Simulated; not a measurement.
# Li3SmSb2, r2SCAN: a self-consistent calculation at fixed positions

Program: an electronic-structure code (development build), plane waves with its own PAW datasets. The cell is a known structure type with other elements put in, then strained and with its atoms displaced. It was generated, and needn't be a real material.

## Input

Lengths are in Å, energies in eV and positions fractional. Keys for the starting density, mixing and convergence are left out.

```yaml
crystal:
  lattice:
    - [2.327601, 3.930134, 0.086429]
    - [-2.33819, 3.936247, 0.007087]
    - [0.126394, 0.08601, 7.388142]
  atoms:
    - { symbol: Li, position: [0.311939, 0.318169, 0.620476] }
    - { symbol: Li, position: [0.625718, 0.651217, 0.315023] }
    - { symbol: Li, position: [0.006133, 0.971277, 0.542504] }
    - { symbol: Sm, position: [0.981461, 0.074117, 0.986529] }
    - { symbol: Sb, position: [0.322377, 0.319301, 0.268595] }
    - { symbol: Sb, position: [0.72756, 0.665185, 0.735519] }
kpoints:
  mp_grid: { grid: [5, 5, 3], shift: [0.0, 0.0, 0.0] }
magnetization:
  spin_polarized: false
scf:
  occupations: { method: fermi_dirac }
  lower_state_search: standard
hamiltonian:
  pseudopotentials: { kind: paw }
  xc: r2scan
basis:
  ecutwfc: 500
```

## Result

- Free energy: -21871.7465 eV per cell, -3645.2911 eV per atom (its zero depends on the PAW datasets)
- Energy extrapolated to zero smearing: -21871.6503 eV per cell
- Valence electrons: 55
- k-points at the start of the run: 38
- Spin: not polarised

Electrons near each atom are the smooth valence density's integral over a sphere (radii in Å: Li 1.40, Sm 1.40, Sb 1.40). The spheres may overlap, only waves up to 11 Å⁻¹ are summed, and the values aren't ionic charges.

| Atom | Electrons |
|---|---|
| Li 1 | 2.93 |
| Li 2 | 2.81 |
| Li 3 | 2.60 |
| Sm 4 | 13.61 |
| Sb 5 | 13.27 |
| Sb 6 | 13.29 |

Long-wave Fourier components of the smooth valence density, as its integral over the cell times exp(-iG·r), in electrons:

| h k l | d, Å | Re | Im |
|---|---|---|---|
| 0 0 1 | 7.383 | 5.62 | 1.29 |
| 0 1 0 | 4.017 | -0.60 | -5.23 |
| 1 0 0 | 4.006 | 4.21 | 1.73 |
| 1 1 0 | 3.932 | -5.02 | -2.25 |
| 0 0 2 | 3.692 | -9.93 | 0.66 |
| 1 0 1 | 3.584 | -6.93 | 7.43 |
| 0 1 -1 | 3.555 | 23.9 | -4.74 |
| 1 1 1 | 3.505 | 21.4 | -5.18 |
| 0 1 1 | 3.503 | -5.77 | -2.93 |
| 1 0 -1 | 3.461 | 25.8 | -2.97 |
| 1 1 -1 | 3.437 | -1.45 | -3.37 |
| 1 0 2 | 2.772 | 15.2 | -1.38 |
| 0 1 -2 | 2.742 | 15.4 | -4.21 |
| 1 1 2 | 2.724 | 20.9 | -0.93 |

This state isn't known to be the ground state.
